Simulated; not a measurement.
# I4O4Cl4, PBE: a self-consistent calculation at fixed positions

Program: an electronic-structure code (development build), plane waves with its own PAW datasets. The cell is strained, with displaced atoms. It was generated, and needn't be a real material.

## Input

Lengths are in Å, energies in eV and positions fractional. Keys for the starting density, mixing and convergence are left out.

```yaml
crystal:
  lattice:
    - [3.995285, -0.009041, -0.006321]
    - [-0.015672, 6.950466, 0.008981]
    - [-0.012563, 0.010299, 7.945677]
  atoms:
    - { symbol: I, position: [0.992259, 0.275028, 0.140772] }
    - { symbol: I, position: [0.989839, 0.755689, 0.114079] }
    - { symbol: I, position: [0.516722, 0.023925, 0.843432] }
    - { symbol: I, position: [0.50752, 0.537717, 0.885253] }
    - { symbol: O, position: [0.987294, 0.955819, 0.94839] }
    - { symbol: O, position: [0.947642, 0.504659, 0.957289] }
    - { symbol: O, position: [0.489631, 0.249208, 0.037955] }
    - { symbol: O, position: [0.459789, 0.756352, 0.064474] }
    - { symbol: Cl, position: [0.984519, 0.023506, 0.341813] }
    - { symbol: Cl, position: [0.978143, 0.5099, 0.353066] }
    - { symbol: Cl, position: [0.501356, 0.251689, 0.6254] }
    - { symbol: Cl, position: [0.482155, 0.720941, 0.623166] }
kpoints:
  mp_grid: { grid: [5, 3, 3], shift: [0.0, 0.0, 0.0] }
magnetization:
  spin_polarized: false
scf:
  occupations: { method: fermi_dirac }
  lower_state_search: "off"
hamiltonian:
  pseudopotentials: { kind: paw }
  xc: pbe
basis:
  ecutwfc: 420
```

## Result

- Free energy: -36616.5429 eV per cell, -3051.3786 eV per atom (its zero depends on the PAW datasets)
- Energy extrapolated to zero smearing: -36616.4278 eV per cell
- Valence electrons: 120
- k-points at the start of the run: 23
- Spin: not polarised

Electrons near each atom are the smooth valence density's integral over a sphere (radii in Å: I 1.40, O 0.95, Cl 1.28). The spheres may overlap, only waves up to 11 Å⁻¹ are summed, and the values aren't ionic charges.

| Atom | Electrons |
|---|---|
| I 1 | 15.30 |
| I 2 | 15.69 |
| I 3 | 15.19 |
| I 4 | 15.57 |
| O 5 | 5.76 |
| O 6 | 5.85 |
| O 7 | 5.66 |
| O 8 | 5.82 |
| Cl 9 | 6.30 |
| Cl 10 | 6.33 |
| Cl 11 | 6.25 |
| Cl 12 | 6.24 |

Long-wave Fourier components of the smooth valence density, as its integral over the cell times exp(-iG·r), in electrons:

| h k l | d, Å | Re | Im |
|---|---|---|---|
| 0 0 1 | 7.946 | 47.0 | -0.66 |
| 0 1 0 | 6.950 | -2.71 | 2.52 |
| 0 1 1 | 5.238 | -4.30 | 7.54 |
| 0 1 -1 | 5.225 | -0.54 | 1.43 |
| 1 0 0 | 3.995 | -0.24 | 4.28 |
| 0 0 2 | 3.973 | 9.25 | -1.59 |
| 1 0 -1 | 3.574 | 2.53 | 42.5 |
| 1 0 1 | 3.565 | 1.61 | -38.2 |
| 0 2 0 | 3.475 | -1.79 | -4.75 |
| 1 -1 0 | 3.470 | -1.92 | -1.07 |
| 1 1 0 | 3.457 | 0.29 | -0.26 |
| 0 1 2 | 3.453 | -6.24 | 6.58 |
| 0 1 -2 | 3.445 | -5.83 | 3.57 |
| 0 2 1 | 3.187 | 6.47 | 24.5 |

This state isn't known to be the ground state.
